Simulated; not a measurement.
# N12Th6Li12, r2SCAN: a self-consistent calculation at fixed positions

Program: an electronic-structure code (development build), plane waves with its own PAW datasets. The cell is strained, with displaced atoms. It was generated, and needn't be a real material.

## Input

Lengths are in Å, energies in eV and positions fractional. Keys for the starting density, mixing and convergence are left out.

```yaml
crystal:
  lattice:
    - [3.199418, 5.751452, 0.146876]
    - [-3.145006, 5.867077, 5.783865]
    - [3.365103, -5.700071, 5.743977]
  atoms:
    - { symbol: "N", position: [0.352027, 0.96385, 0.306725] }
    - { symbol: "N", position: [0.351009, 0.472832, 0.806915] }
    - { symbol: "N", position: [0.987405, 0.807695, 0.464932] }
    - { symbol: "N", position: [0.001416, 0.31968, 0.976669] }
    - { symbol: "N", position: [0.669975, 0.133071, 0.147917] }
    - { symbol: "N", position: [0.66413, 0.63516, 0.631583] }
    - { symbol: "N", position: [0.66012, 0.528037, 0.191967] }
    - { symbol: "N", position: [0.657658, 0.027267, 0.712308] }
    - { symbol: "N", position: [0.997508, 0.686602, 0.025388] }
    - { symbol: "N", position: [0.000487, 0.212258, 0.53327] }
    - { symbol: "N", position: [0.33252, 0.365257, 0.365696] }
    - { symbol: "N", position: [0.337816, 0.882672, 0.85429] }
    - { symbol: Th, position: [0.998058, 0.009489, 0.000564] }
    - { symbol: Th, position: [0.993296, 0.506659, 0.508491] }
    - { symbol: Th, position: [0.346696, 0.671127, 0.347056] }
    - { symbol: Th, position: [0.308438, 0.191428, 0.826727] }
    - { symbol: Th, position: [0.663893, 0.81371, 0.149119] }
    - { symbol: Th, position: [0.650227, 0.324574, 0.646015] }
    - { symbol: Li, position: [0.333339, 0.160515, 0.450721] }
    - { symbol: Li, position: [0.354837, 0.66988, 0.966881] }
    - { symbol: Li, position: [0.97695, 0.484317, 0.124127] }
    - { symbol: Li, position: [0.987698, 0.966197, 0.650412] }
    - { symbol: Li, position: [0.693051, 0.286035, 0.324459] }
    - { symbol: Li, position: [0.686873, 0.798745, 0.836001] }
    - { symbol: Li, position: [0.623327, 0.358095, 0.024686] }
    - { symbol: Li, position: [0.674231, 0.842489, 0.542397] }
    - { symbol: Li, position: [0.04941, 0.007299, 0.357513] }
    - { symbol: Li, position: [0.03098, 0.508803, 0.87719] }
    - { symbol: Li, position: [0.344799, 0.194421, 0.176946] }
    - { symbol: Li, position: [0.314831, 0.708079, 0.661813] }
kpoints:
  mp_grid: { grid: [3, 3, 3], shift: [0.5, 0.5, 0.0] }
magnetization:
  spin_polarized: false
scf:
  occupations: { method: fermi_dirac }
  lower_state_search: "off"
hamiltonian:
  pseudopotentials: { kind: paw }
  xc: r2scan
basis:
  ecutwfc: 500
```

## Result

- Free energy: -86571.4301 eV per cell, -2885.7143 eV per atom (its zero depends on the PAW datasets)
- Energy extrapolated to zero smearing: -86571.4298 eV per cell
- Valence electrons: 168
- k-points at the start of the run: 14
- Spin: not polarised

Electrons near each atom are the smooth valence density's integral over a sphere (radii in Å: N 1.02, Th 1.40, Li 1.40). The spheres may overlap, only waves up to 11 Å⁻¹ are summed, and the values aren't ionic charges.

| Atom | Electrons |
|---|---|
| N 1 | 4.71 |
| N 2 | 4.71 |
| N 3 | 4.70 |
| N 4 | 4.72 |
| N 5 | 4.69 |
| N 6 | 4.74 |
| N 7 | 4.70 |
| N 8 | 4.70 |
| N 9 | 4.72 |
| N 10 | 4.73 |
| N 11 | 4.73 |
| N 12 | 4.72 |
| Th 13 | 8.43 |
| Th 14 | 8.48 |
| Th 15 | 8.48 |
| Th 16 | 8.50 |
| Th 17 | 8.49 |
| Th 18 | 8.48 |
| Li 19 | 3.26 |
| Li 20 | 3.13 |
| Li 21 | 3.58 |
| Li 22 | 3.16 |
| Li 23 | 3.37 |
| Li 24 | 3.29 |
| Li 25 | 3.27 |
| Li 26 | 3.21 |
| Li 27 | 3.11 |
| Li 28 | 3.46 |
| Li 29 | 3.21 |
| Li 30 | 3.18 |

Long-wave Fourier components of the smooth valence density, as its integral over the cell times exp(-iG·r), in electrons:

| h k l | d, Å | Re | Im |
|---|---|---|---|
| 0 0 1 | 8.151 | -0.44 | 0.84 |
| 0 1 0 | 7.991 | -2.17 | 0.01 |
| 1 1 0 | 5.822 | -2.22 | -1.23 |
| 1 1 -1 | 5.766 | -1.06 | 0.65 |
| 0 1 1 | 5.759 | 19.9 | 0.14 |
| 0 1 -1 | 5.655 | -0.14 | 0.18 |
| 1 0 0 | 5.604 | -1.82 | 0.00 |
| 1 0 -1 | 5.602 | -0.29 | -0.55 |
| 1 2 0 | 4.135 | 5.09 | -0.62 |
| 1 1 1 | 4.116 | -4.97 | -1.63 |
| 1 2 -1 | 4.096 | 2.12 | -0.42 |
| 0 0 2 | 4.076 | 4.59 | -0.44 |
| 1 1 -2 | 4.056 | -0.19 | -1.13 |
| 1 0 1 | 4.019 | 2.23 | 1.71 |

This state isn't known to be the ground state.
